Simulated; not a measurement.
# F6RhLi, LDA +U with spin-orbit coupling: a self-consistent calculation at fixed positions

Program: an electronic-structure code (development build), plane waves with its own PAW datasets. The cell is a crystal's, with a point defect. It was generated, and needn't be a real material.

## Input

Lengths are in Å, energies in eV and positions fractional. Keys for the starting density, mixing and convergence are left out.

```yaml
crystal:
  lattice:
    - [2.485613, 4.299238, -0.161632]
    - [-2.549083, 4.335883, -0.145287]
    - [0.006441, -3.037905, 4.391347]
  atoms:
    - { symbol: F, position: [0.54868, 0.492596, 0.539163] }
    - { symbol: Rh, position: [0.990994, 0.033735, 0.99007], spin: 1, spin_axis: [0.50026, 0.86527, -0.03253] }
    - { symbol: F, position: [0.277606, 0.858281, 0.725488] }
    - { symbol: F, position: [0.622268, 0.235063, 0.751982] }
    - { symbol: F, position: [0.88449, 0.645473, 0.761331] }
    - { symbol: F, position: [0.804956, 0.073755, 0.27539] }
    - { symbol: Li, position: [0.401103, 0.699434, 0.233942] }
    - { symbol: F, position: [0.114578, 0.369673, 0.271013] }
kpoints:
  mp_grid: { grid: [5, 5, 4], shift: [0.0, 0.0, 0.0] }
magnetization:
  noncollinear: true
  spin_orbit: true
scf:
  occupations: { method: fermi_dirac, width: 0.0119 }
hamiltonian:
  pseudopotentials: { kind: paw_fr }
  xc: lda
  hubbard:
    projectors: all-electron-ortho-atomic
    sites: [{ species: Rh, l: d, u_eff: 3.97 }]
basis:
  ecutwfc: 420
```

## Result

- Free energy: -11230.7509 eV per cell, -1403.8439 eV per atom (its zero depends on the PAW datasets)
- Energy extrapolated to zero smearing: -11230.7509 eV per cell
- Valence electrons: 62
- k-points at the start of the run: 100
- Spin: spinor wavefunctions
- Total spin moment of the cell: about (1.6, -0.3, -1.1) μB

Electrons near each atom are the smooth valence density's integral over a sphere (radii in Å: F 0.96, Rh 1.40, Li 1.40). The spheres may overlap, only waves up to 11 Å⁻¹ are summed, and the values aren't ionic charges. The spin moments are the program's own, under a smooth weight round each atom that overlaps its neighbours', so an atom can show some of a neighbour's spin and they needn't add up to the total.

| Atom | Electrons | Spin moment (x, y, z), μB |
|---|---|---|
| F 1 | 6.49 | 0.62, -0.18, -0.46 |
| Rh 2 | 17.53 | 0.32, 0.03, -0.15 |
| F 3 | 6.57 | 0.23, -0.06, -0.18 |
| F 4 | 6.74 | 0.09, 0.00, -0.05 |
| F 5 | 6.68 | 0.31, -0.06, -0.21 |
| F 6 | 6.57 | 0.15, -0.03, -0.10 |
| Li 7 | 2.73 | 0.02, 0.00, -0.01 |
| F 8 | 6.79 | 0.16, -0.01, -0.09 |

Eigenvalues of the Hubbard occupation matrices (spin and orbital together):

- Rh 2 4d: 0.39 0.41 0.42 0.43 0.79 0.91 0.98 0.99 0.99 0.99

Long-wave Fourier components of the smooth valence density, as the integral over the cell of the density times exp(-iG·r), in electrons:

| h k l | d, Å | Re | Im |
|---|---|---|---|
| 0 0 1 | 4.281 | 5.08 | 6.47 |
| 1 1 -1 | 4.177 | 4.62 | -4.31 |
| 0 1 0 | 4.104 | 7.86 | -4.75 |
| 1 0 0 | 4.041 | 11.2 | 5.30 |
| 0 1 -1 | 3.668 | 24.3 | -0.85 |
| 1 0 -1 | 3.657 | 18.8 | 6.01 |
| 1 1 0 | 3.463 | 18.6 | 0.39 |
| 1 1 -2 | 2.669 | 15.0 | -2.68 |
| 0 1 1 | 2.552 | 5.87 | -1.55 |
| 1 0 1 | 2.525 | 11.0 | -5.44 |
| 1 -1 0 | 2.517 | 4.30 | 1.58 |
| 1 2 -1 | 2.511 | -2.36 | -7.50 |
| 2 1 -1 | 2.479 | 1.64 | 1.69 |
| 1 0 -2 | 2.250 | 3.39 | -5.48 |

This state isn't known to be the ground state.
